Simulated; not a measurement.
# Tl2Au7Sn2, PBE: a self-consistent calculation at fixed positions

Program: an electronic-structure code (development build), plane waves with its own PAW datasets. The cell is a crystal's, with a point defect. It was generated, and needn't be a real material.

## Input

Lengths are in Å, energies in eV and positions fractional. Keys for the starting density, mixing and convergence are left out.

```yaml
crystal:
  lattice:
    - [5.9538, 3.367418, -0.043595]
    - [6.036043, -3.507864, -0.15054]
    - [-1.74184, -3.522761, -6.824023]
  atoms:
    - { symbol: Tl, position: [0.053131, 0.335094, 0.729255] }
    - { symbol: Tl, position: [0.933064, 0.734948, 0.246711] }
    - { symbol: Au, position: [0.230783, 0.7243, 0.987586] }
    - { symbol: Au, position: [0.75908, 0.267282, 0.001903] }
    - { symbol: Sn, position: [0.404508, 0.990253, 0.332232] }
    - { symbol: Sn, position: [0.619089, 0.952197, 0.650921] }
    - { symbol: Au, position: [0.421802, 0.248156, 0.142351] }
    - { symbol: Au, position: [0.998035, 0.776722, 0.6324] }
    - { symbol: Au, position: [0.628125, 0.598914, 0.343294] }
    - { symbol: Au, position: [0.045658, 0.151441, 0.355255] }
    - { symbol: Au, position: [0.52893, 0.344546, 0.656332] }
kpoints:
  mp_grid: { grid: [4, 3, 3], shift: [0.5, 0.5, 0.5] }
magnetization:
  spin_polarized: false
scf:
  occupations: { method: fermi_dirac }
  lower_state_search: "off"
hamiltonian:
  pseudopotentials: { kind: paw }
  xc: pbe
basis:
  ecutwfc: 420
```

## Result

- Free energy: -126973.0666 eV per cell, -11543.0061 eV per atom (its zero depends on the PAW datasets)
- Energy extrapolated to zero smearing: -126972.9887 eV per cell
- Valence electrons: 187
- k-points at the start of the run: 18
- Spin: not polarised

Electrons near each atom are the smooth valence density's integral over a sphere (radii in Å: Tl 1.40, Au 1.40, Sn 1.40). The spheres may overlap, only waves up to 11 Å⁻¹ are summed, and the values aren't ionic charges.

| Atom | Electrons |
|---|---|
| Tl 1 | 11.22 |
| Tl 2 | 11.18 |
| Au 3 | 17.83 |
| Au 4 | 17.99 |
| Sn 5 | 13.35 |
| Sn 6 | 12.85 |
| Au 7 | 17.90 |
| Au 8 | 18.08 |
| Au 9 | 18.00 |
| Au 10 | 18.17 |
| Au 11 | 17.96 |

Long-wave Fourier components of the smooth valence density, as its integral over the cell times exp(-iG·r), in electrons:

| h k l | d, Å | Re | Im |
|---|---|---|---|
| 0 0 1 | 6.796 | -10.5 | -13.9 |
| 1 1 0 | 5.820 | 12.8 | 12.8 |
| 0 1 0 | 5.694 | 1.95 | -12.2 |
| 1 0 -1 | 5.675 | 2.51 | -19.9 |
| 0 1 1 | 5.302 | -11.1 | -19.2 |
| 1 0 0 | 5.101 | -5.45 | 4.73 |
| 1 1 -1 | 5.060 | 55.0 | 4.23 |
| 1 1 1 | 3.975 | -5.03 | 19.9 |
| 1 0 -2 | 3.864 | -3.28 | -14.8 |
| 0 1 -1 | 3.796 | -8.38 | -3.67 |
| 1 2 0 | 3.486 | -32.8 | -3.39 |
| 0 1 2 | 3.458 | -9.86 | 5.12 |
| 1 -1 -1 | 3.436 | -22.6 | 20.1 |
| 2 1 -1 | 3.418 | -0.01 | 18.6 |

This state isn't known to be the ground state.
